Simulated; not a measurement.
# PdRb2Br6, LC-ωPBE: a self-consistent calculation at fixed positions

Program: an electronic-structure code (development build), plane waves with its own PAW datasets. The cell matches entry 1010637 of the Crystallography Open Database, at 0.976 times its volume per atom.

## Input

Lengths are in Å, energies in eV and positions fractional. Keys for the starting density, mixing and convergence are left out.

```yaml
crystal:
  lattice:
    - [0.0, 4.969417, 4.969417]
    - [4.969417, 0.0, 4.969417]
    - [4.969417, 4.969417, 0.0]
  atoms:
    - { symbol: Pd, position: [0.0, 0.0, 0.0] }
    - { symbol: Rb, position: [0.25, 0.25, 0.25] }
    - { symbol: Rb, position: [0.75, 0.75, 0.75] }
    - { symbol: Br, position: [0.75, 0.25, 0.25] }
    - { symbol: Br, position: [0.25, 0.75, 0.25] }
    - { symbol: Br, position: [0.25, 0.75, 0.75] }
    - { symbol: Br, position: [0.75, 0.25, 0.75] }
    - { symbol: Br, position: [0.25, 0.25, 0.75] }
    - { symbol: Br, position: [0.75, 0.75, 0.25] }
kpoints:
  mp_grid: { grid: [2, 2, 2], shift: [0, 0, 0] }
magnetization:
  spin_polarized: false
scf:
  occupations: { method: fermi_dirac }
hamiltonian:
  pseudopotentials: { kind: paw }
  xc: lc_wpbe
basis:
  ecutwfc: 420
```

## Result

The hybrid ran on the mesh above. Its free energy and density were then corrected to a 3×3×3 mesh, by adding the change that a PBE run showed between the two meshes.

- Free energy: -30219.4140 eV per cell, -3357.7127 eV per atom (its zero depends on the PAW datasets)
- Valence electrons: 78
- k-points at the start of the run: 3
- Spin: not polarised

Electrons near each atom are the smooth valence density's integral over a sphere (radii in Å: Pd 1.40, Rb 1.40, Br 1.40). The spheres may overlap, only waves up to 11 Å⁻¹ are summed, and the values aren't ionic charges.

| Atom | Electrons |
|---|---|
| Pd 1 | 17.27 |
| Rb 2 | 7.46 |
| Rb 3 | 7.46 |
| Br 4 | 6.12 |
| Br 5 | 6.12 |
| Br 6 | 6.12 |
| Br 7 | 6.12 |
| Br 8 | 6.12 |
| Br 9 | 6.12 |

Long-wave Fourier components of the smooth valence density, as its integral over the cell times exp(-iG·r), in electrons:

| h k l | d, Å | Re | Im |
|---|---|---|---|
| 0 0 1 | 5.738 | 15.7 | 0.00 |
| 0 1 0 | 5.738 | 15.7 | 0.00 |
| 1 0 0 | 5.738 | 15.7 | 0.00 |
| 1 1 1 | 5.738 | 15.7 | 0.00 |
| 0 1 1 | 4.969 | 12.0 | 0.00 |
| 1 0 1 | 4.969 | 12.0 | 0.00 |
| 1 1 0 | 4.969 | 12.0 | 0.00 |
| 0 1 -1 | 3.514 | 15.1 | 0.00 |
| 1 0 -1 | 3.514 | 15.1 | 0.00 |
| 1 1 2 | 3.514 | 15.1 | 0.00 |
| 1 2 1 | 3.514 | 15.1 | 0.00 |
| 1 -1 0 | 3.514 | 15.1 | 0.00 |
| 2 1 1 | 3.514 | 15.1 | 0.00 |
| 0 1 2 | 2.997 | 11.5 | 0.00 |

This state isn't known to be the ground state.
